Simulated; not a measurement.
# MoF3, r2SCAN with spin-orbit coupling: a self-consistent calculation at fixed positions

Program: an electronic-structure code (development build), plane waves with its own PAW datasets. The cell is a known structure type with other elements put in, then strained and with its atoms displaced. It was generated, and needn't be a real material.

## Input

Lengths are in Å, energies in eV and positions fractional. Keys for the starting density, mixing and convergence are left out.

```yaml
crystal:
  lattice:
    - [3.918043, 0.01866, 0.011731]
    - [0.01866, 3.885575, -0.006681]
    - [0.011731, -0.006681, 3.880783]
  atoms:
    - { symbol: Mo, position: [0.991321, 0.998852, 0.995836] }
    - { symbol: F, position: [0.52705, 0.993681, 0.993301] }
    - { symbol: F, position: [0.010757, 0.499727, 0.997631] }
    - { symbol: F, position: [0.000902, 0.005889, 0.507164] }
kpoints:
  mp_grid: { grid: [5, 5, 5], shift: [0.0, 0.0, 0.5] }
magnetization:
  noncollinear: true
  spin_orbit: true
scf:
  occupations: { method: gaussian, width: 0.0111 }
hamiltonian:
  pseudopotentials: { kind: paw_fr }
  xc: r2scan
basis:
  ecutwfc: 500
```

## Result

- Free energy: -7390.4972 eV per cell, -1847.6243 eV per atom (its zero depends on the PAW datasets)
- Energy extrapolated to zero smearing: -7390.4966 eV per cell
- Valence electrons: 35
- k-points at the start of the run: 63
- Spin: spinor wavefunctions, with every site's spin moment under 0.01 μB

Electrons near each atom are the smooth valence density's integral over a sphere (radii in Å: Mo 1.40, F 0.96). The spheres may overlap, only waves up to 11 Å⁻¹ are summed, and the values aren't ionic charges.

| Atom | Electrons |
|---|---|
| Mo 1 | 13.58 |
| F 2 | 6.86 |
| F 3 | 6.85 |
| F 4 | 6.85 |

Long-wave Fourier components of the smooth valence density, as the integral over the cell of the density times exp(-iG·r), in electrons:

| h k l | d, Å | Re | Im |
|---|---|---|---|
| 1 0 0 | 3.918 | 15.6 | 1.09 |
| 0 1 0 | 3.885 | 15.5 | 0.07 |
| 0 0 1 | 3.881 | 15.5 | 0.86 |
| 1 1 0 | 2.772 | 1.88 | 1.25 |
| 1 0 1 | 2.765 | 1.85 | 1.24 |
| 0 1 -1 | 2.751 | 1.79 | -0.12 |
| 1 0 -1 | 2.749 | 1.90 | 0.67 |
| 1 -1 0 | 2.746 | 1.90 | 1.95 |
| 0 1 1 | 2.741 | 1.77 | 1.00 |
| 1 1 1 | 2.258 | -8.00 | 1.52 |
| 1 1 -1 | 2.254 | -7.93 | 1.33 |
| 1 -1 1 | 2.248 | -7.96 | 1.47 |
| 1 -1 -1 | 2.234 | -7.82 | 1.27 |
| 2 0 0 | 1.959 | 15.7 | -1.43 |

A later search on this cell and these settings reached a state 245 meV per atom lower, so the state above isn't the ground state.
